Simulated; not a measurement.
# Pt4Cs4O4, a composed functional: a self-consistent calculation at fixed positions

Program: an electronic-structure code (development build), plane waves with its own PAW datasets. The cell is a known structure type with other elements put in, then strained and with its atoms displaced. It was generated, and needn't be a real material.

## Input

Lengths are in Å, energies in eV and positions fractional. Keys for the starting density, mixing and convergence are left out.

```yaml
crystal:
  lattice:
    - [-0.004241, 0.000333, 5.951031]
    - [4.891071, -4.897115, 2.971752]
    - [4.899155, 4.900959, -2.97873]
  atoms:
    - { symbol: Pt, position: [0.182421, 0.009293, 0.290156] }
    - { symbol: Pt, position: [0.138966, 0.718055, 0.995013] }
    - { symbol: Pt, position: [0.855167, 0.996317, 0.718458] }
    - { symbol: Pt, position: [0.832979, 0.304023, 0.991554] }
    - { symbol: Cs, position: [0.455599, 0.70336, 0.693968] }
    - { symbol: Cs, position: [0.190959, 0.302623, 0.681436] }
    - { symbol: Cs, position: [0.514834, 0.313636, 0.301977] }
    - { symbol: Cs, position: [0.813086, 0.706109, 0.279919] }
    - { symbol: O, position: [0.990439, 0.286161, 0.313875] }
    - { symbol: O, position: [0.266501, 0.720357, 0.29147] }
    - { symbol: O, position: [0.007518, 0.712358, 0.704098] }
    - { symbol: O, position: [0.686366, 0.302896, 0.709291] }
kpoints:
  mp_grid: { grid: [4, 3, 3], shift: [0.5, 0.5, 0.0] }
magnetization:
  spin_polarized: false
scf:
  occupations: { method: fermi_dirac, width: 0.0169 }
  lower_state_search: "off"
hamiltonian:
  pseudopotentials: { kind: paw }
  xc: { exchange: rpbe, correlation: vwn5 }
basis:
  ecutwfc: 420
```

## Result

- Free energy: -75799.2149 eV per cell, -6316.6012 eV per atom (its zero depends on the PAW datasets)
- Energy extrapolated to zero smearing: -75799.2040 eV per cell
- Valence electrons: 132
- k-points at the start of the run: 18
- Spin: not polarised

Electrons near each atom are the smooth valence density's integral over a sphere (radii in Å: Pt 1.40, Cs 1.40, O 0.95). The spheres may overlap, only waves up to 11 Å⁻¹ are summed, and the values aren't ionic charges.

| Atom | Electrons |
|---|---|
| Pt 1 | 17.05 |
| Pt 2 | 17.01 |
| Pt 3 | 17.01 |
| Pt 4 | 16.97 |
| Cs 5 | 6.80 |
| Cs 6 | 6.80 |
| Cs 7 | 6.79 |
| Cs 8 | 6.78 |
| O 9 | 5.66 |
| O 10 | 5.66 |
| O 11 | 5.70 |
| O 12 | 5.67 |

Long-wave Fourier components of the smooth valence density, as its integral over the cell times exp(-iG·r), in electrons:

| h k l | d, Å | Re | Im |
|---|---|---|---|
| 0 0 1 | 6.928 | 9.37 | 1.24 |
| 0 1 0 | 6.923 | 9.16 | 0.57 |
| 1 0 -1 | 5.088 | 35.4 | 1.95 |
| 1 0 0 | 5.087 | 33.4 | -1.78 |
| 1 1 -1 | 5.086 | 39.9 | -3.09 |
| 1 1 0 | 5.082 | 36.4 | -0.12 |
| 0 1 -1 | 4.899 | -10.2 | 2.81 |
| 0 1 1 | 4.895 | -11.1 | 1.63 |
| 1 0 -2 | 3.530 | -6.76 | 0.16 |
| 1 1 -2 | 3.530 | -9.97 | -2.52 |
| 1 -1 0 | 3.529 | -12.9 | -6.59 |
| 1 -1 -1 | 3.529 | -6.19 | -4.36 |
| 1 0 1 | 3.528 | -10.3 | 5.24 |
| 1 2 -1 | 3.526 | -1.60 | -1.86 |

This state isn't known to be the ground state.
